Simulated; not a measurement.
# Os2Si2Dy, PBE +U: a self-consistent calculation at fixed positions

Program: an electronic-structure code (development build), plane waves with its own PAW datasets. The cell is a known structure type with other elements put in, at an estimated volume. It was generated, and needn't be a real material.

## Input

Lengths are in Å, energies in eV and positions fractional. Keys for the starting density, mixing and convergence are left out.

```yaml
crystal:
  lattice:
    - [0.0, 4.08649268, 0.0]
    - [4.08649268, 0.0, 0.0]
    - [2.04324684, 2.04324684, -4.83218663]
  atoms:
    - { symbol: Os, position: [0.75, 0.25, 0.5], spin: 2.0 }
    - { symbol: Os, position: [0.25, 0.75, 0.5], spin: 2.0 }
    - { symbol: Si, position: [0.375, 0.375, 0.25] }
    - { symbol: Si, position: [0.625, 0.625, 0.75] }
    - { symbol: Dy, position: [0.0, 0.0, 0.0], spin: 5.0 }
kpoints:
  mp_grid: { grid: [5, 5, 4], shift: [0.0, 0.0, 0.5] }
magnetization:
  spin_polarized: true
scf:
  occupations: { method: fermi_dirac }
hamiltonian:
  pseudopotentials: { kind: paw }
  xc: pbe
  hubbard:
    projectors: all-electron-ortho-atomic
    sites:
      - { species: Dy, l: f, u_eff: 7.03 }
      - { species: Os, l: d, u_eff: 0.58 }
basis:
  ecutwfc: 420
```

## Result

- Free energy: -34647.6627 eV per cell, -6929.5325 eV per atom (its zero depends on the PAW datasets)
- Energy extrapolated to zero smearing: -34647.6170 eV per cell
- Valence electrons: 60
- k-points at the start of the run: 50 (the crystal's symmetry wasn't imposed)
- Spin: collinear
- Total spin moment of the cell: about 5.1 μB

Electrons near each atom are the smooth valence density's integral over a sphere (radii in Å: Os 1.40, Si 1.40, Dy 1.40). The spheres may overlap, only waves up to 11 Å⁻¹ are summed, and the values aren't ionic charges. The spin moments are the program's own, from other spheres that don't overlap.

| Atom | Electrons | Spin moment, μB |
|---|---|---|
| Os 1 | 15.25 | -0.01 |
| Os 2 | 15.25 | -0.01 |
| Si 3 | 4.26 | 0.00 |
| Si 4 | 4.26 | 0.00 |
| Dy 5 | 17.75 | 5.07 |

Long-wave Fourier components of the smooth valence density, as its integral over the cell times exp(-iG·r), in electrons:

| h k l | d, Å | Re | Im |
|---|---|---|---|
| 0 0 1 | 4.832 | -9.40 | 0.00 |
| 0 1 1 | 3.764 | 11.9 | 0.00 |
| 1 0 1 | 3.764 | 11.9 | 0.00 |
| 0 1 0 | 3.764 | 11.9 | 0.00 |
| 1 0 0 | 3.764 | 11.9 | 0.00 |
| 1 -1 0 | 2.890 | -3.43 | 0.00 |
| 1 1 1 | 2.890 | -3.44 | 0.00 |
| 0 1 2 | 2.530 | 11.7 | 0.00 |
| 1 0 2 | 2.530 | 11.7 | 0.00 |
| 0 1 -1 | 2.530 | 11.7 | 0.00 |
| 1 0 -1 | 2.530 | 11.7 | 0.00 |
| 1 1 2 | 2.480 | 25.1 | 0.00 |
| 1 -1 1 | 2.480 | 25.1 | 0.00 |
| 1 -1 -1 | 2.480 | 25.1 | 0.00 |

This state isn't known to be the ground state. An open f shell has many self-consistent states, and a run often ends in a higher one.
